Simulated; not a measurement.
# CrH, r2SCAN: a self-consistent calculation at fixed positions

Program: an electronic-structure code (development build), plane waves with its own PAW datasets. The cell is a known structure type with other elements put in, at an estimated volume. It was generated, and needn't be a real material.

## Input

Lengths are in Å, energies in eV and positions fractional. Keys for the starting density, mixing and convergence are left out.

```yaml
crystal:
  lattice:
    - [0.0, 2.046473, 2.046473]
    - [2.046473, 0.0, 2.046473]
    - [2.046473, 2.046473, 0.0]
  atoms:
    - { symbol: Cr, position: [0.0, 0.0, 0.0] }
    - { symbol: H, position: [0.5, 0.5, 0.5] }
kpoints:
  mp_grid: { grid: [7, 7, 7], shift: [0.0, 0.0, 0.0] }
magnetization:
  spin_polarized: false
scf:
  occupations: { method: gaussian, width: 0.2698 }
  lower_state_search: "off"
hamiltonian:
  pseudopotentials: { kind: paw }
  xc: r2scan
basis:
  ecutwfc: 500
```

## Result

- Free energy: -3397.7331 eV per cell, -1698.8666 eV per atom (its zero depends on the PAW datasets)
- Energy extrapolated to zero smearing: -3397.7001 eV per cell
- Valence electrons: 15
- k-points at the start of the run: 20
- Spin: not polarised

Electrons near each atom are the smooth valence density's integral over a sphere (radii in Å: Cr 1.40, H 0.66). The spheres may overlap, only waves up to 11 Å⁻¹ are summed, and the values aren't ionic charges.

| Atom | Electrons |
|---|---|
| Cr 1 | 13.30 |
| H 2 | 0.65 |

Long-wave Fourier components of the smooth valence density, as its integral over the cell times exp(-iG·r), in electrons:

| h k l | d, Å | Re | Im |
|---|---|---|---|
| 0 0 1 | 2.363 | 7.24 | 0.00 |
| 0 1 0 | 2.363 | 7.24 | 0.00 |
| 1 0 0 | 2.363 | 7.24 | 0.00 |
| 1 1 1 | 2.363 | 7.24 | 0.00 |
| 0 1 1 | 2.046 | 7.10 | 0.00 |
| 1 0 1 | 2.046 | 7.10 | 0.00 |
| 1 1 0 | 2.046 | 7.10 | 0.00 |
| 0 1 -1 | 1.447 | 4.46 | 0.00 |
| 1 0 -1 | 1.447 | 4.46 | 0.00 |
| 1 1 2 | 1.447 | 4.46 | 0.00 |
| 1 2 1 | 1.447 | 4.46 | 0.00 |
| 1 -1 0 | 1.447 | 4.46 | 0.00 |
| 2 1 1 | 1.447 | 4.46 | 0.00 |
| 0 1 2 | 1.234 | 2.88 | 0.00 |

This state isn't known to be the ground state.
